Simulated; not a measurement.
# Ni4B4In3C3, r2SCAN +U: a self-consistent calculation at fixed positions

Program: an electronic-structure code (development build), plane waves with its own PAW datasets. The cell is disordered. It was generated, and needn't be a real material.

## Input

Lengths are in Å, energies in eV and positions fractional. Keys for the starting density, mixing and convergence are left out.

```yaml
crystal:
  lattice:
    - [4.103677, 2.482707, 2.247737]
    - [-2.269941, 4.635433, 0.740966]
    - [-3.827329, -3.061997, 4.154297]
  atoms:
    - { symbol: Ni, position: [0.091324, 0.536758, 0.345969], spin: 2.0 }
    - { symbol: Ni, position: [0.414211, 0.934454, 0.54304], spin: 2.0 }
    - { symbol: Ni, position: [0.948246, 0.800648, 0.965422], spin: 2.0 }
    - { symbol: Ni, position: [0.862347, 0.079041, 0.604125], spin: 2.0 }
    - { symbol: B, position: [0.456858, 0.261789, 0.368507], spin: 0.0 }
    - { symbol: B, position: [0.811579, 0.292656, 0.06591], spin: 0.0 }
    - { symbol: B, position: [0.6631, 0.015647, 0.233267], spin: 0.0 }
    - { symbol: B, position: [0.889858, 0.655542, 0.582682], spin: 0.0 }
    - { symbol: In, position: [0.200583, 0.247925, 0.980934], spin: 0.0 }
    - { symbol: C, position: [0.208421, 0.284169, 0.632941], spin: 0.0 }
    - { symbol: C, position: [0.566056, 0.0409, 0.916502], spin: 0.0 }
    - { symbol: C, position: [0.014587, 0.138645, 0.351097], spin: 0.0 }
    - { symbol: In, position: [0.601841, 0.48485, 0.714669], spin: 0.0 }
    - { symbol: In, position: [0.463468, 0.646512, 0.214147], spin: 0.0 }
kpoints:
  mp_grid: { grid: [4, 4, 3], shift: [0.5, 0.0, 0.0] }
magnetization:
  spin_polarized: true
scf:
  occupations: { method: fermi_dirac, width: 0.0587 }
  lower_state_search: full
hamiltonian:
  pseudopotentials: { kind: paw }
  xc: r2scan
  hubbard:
    projectors: all-electron-ortho-atomic
    sites: [{ species: Ni, l: d, u_eff: 5.28 }]
total_charge: 1
basis:
  ecutwfc: 500
```

## Result

- Free energy: -41584.9538 eV per cell, -2970.3538 eV per atom (its zero depends on the PAW datasets)
- Energy extrapolated to zero smearing: -41584.9273 eV per cell
- Valence electrons: 134
- k-points at the start of the run: 24
- Spin: collinear
- Total spin moment of the cell: about 1.8 μB

Electrons near each atom are the smooth valence density's integral over a sphere (radii in Å: Ni 1.38, B 1.15, In 1.40, C 1.06). The spheres may overlap, only waves up to 11 Å⁻¹ are summed, and the values aren't ionic charges. The spin moments are the program's own, from other spheres that don't overlap.

| Atom | Electrons | Spin moment, μB |
|---|---|---|
| Ni 1 | 17.81 | 0.91 |
| Ni 2 | 17.78 | -0.92 |
| Ni 3 | 17.50 | 0.97 |
| Ni 4 | 17.94 | 0.88 |
| B 5 | 2.85 | -0.01 |
| B 6 | 2.74 | 0.03 |
| B 7 | 2.80 | 0.01 |
| B 8 | 2.48 | -0.07 |
| In 9 | 11.82 | 0.00 |
| C 10 | 3.58 | 0.01 |
| C 11 | 3.60 | 0.03 |
| C 12 | 3.68 | -0.07 |
| In 13 | 11.82 | 0.00 |
| In 14 | 11.79 | 0.00 |

Long-wave Fourier components of the smooth valence density, as its integral over the cell times exp(-iG·r), in electrons:

| h k l | d, Å | Re | Im |
|---|---|---|---|
| 0 0 1 | 5.858 | -14.0 | 3.35 |
| 0 1 0 | 5.162 | 6.53 | 5.41 |
| 1 0 0 | 4.795 | 10.5 | -2.95 |
| 1 0 -1 | 4.780 | 27.9 | 4.50 |
| 0 1 -1 | 3.906 | -16.8 | -13.4 |
| 0 1 1 | 3.841 | 1.64 | 24.3 |
| 1 1 -1 | 3.768 | -8.07 | 3.68 |
| 1 1 0 | 3.746 | -3.94 | 7.82 |
| 1 -1 0 | 3.319 | 0.91 | 11.6 |
| 1 -1 -1 | 3.294 | 15.5 | -31.3 |
| 1 0 1 | 3.139 | -5.73 | -1.84 |
| 1 0 -2 | 3.126 | 0.49 | -23.0 |
| 0 0 2 | 2.929 | 16.7 | -5.38 |
| 1 1 -2 | 2.796 | 1.70 | 26.6 |

This state isn't known to be the ground state.
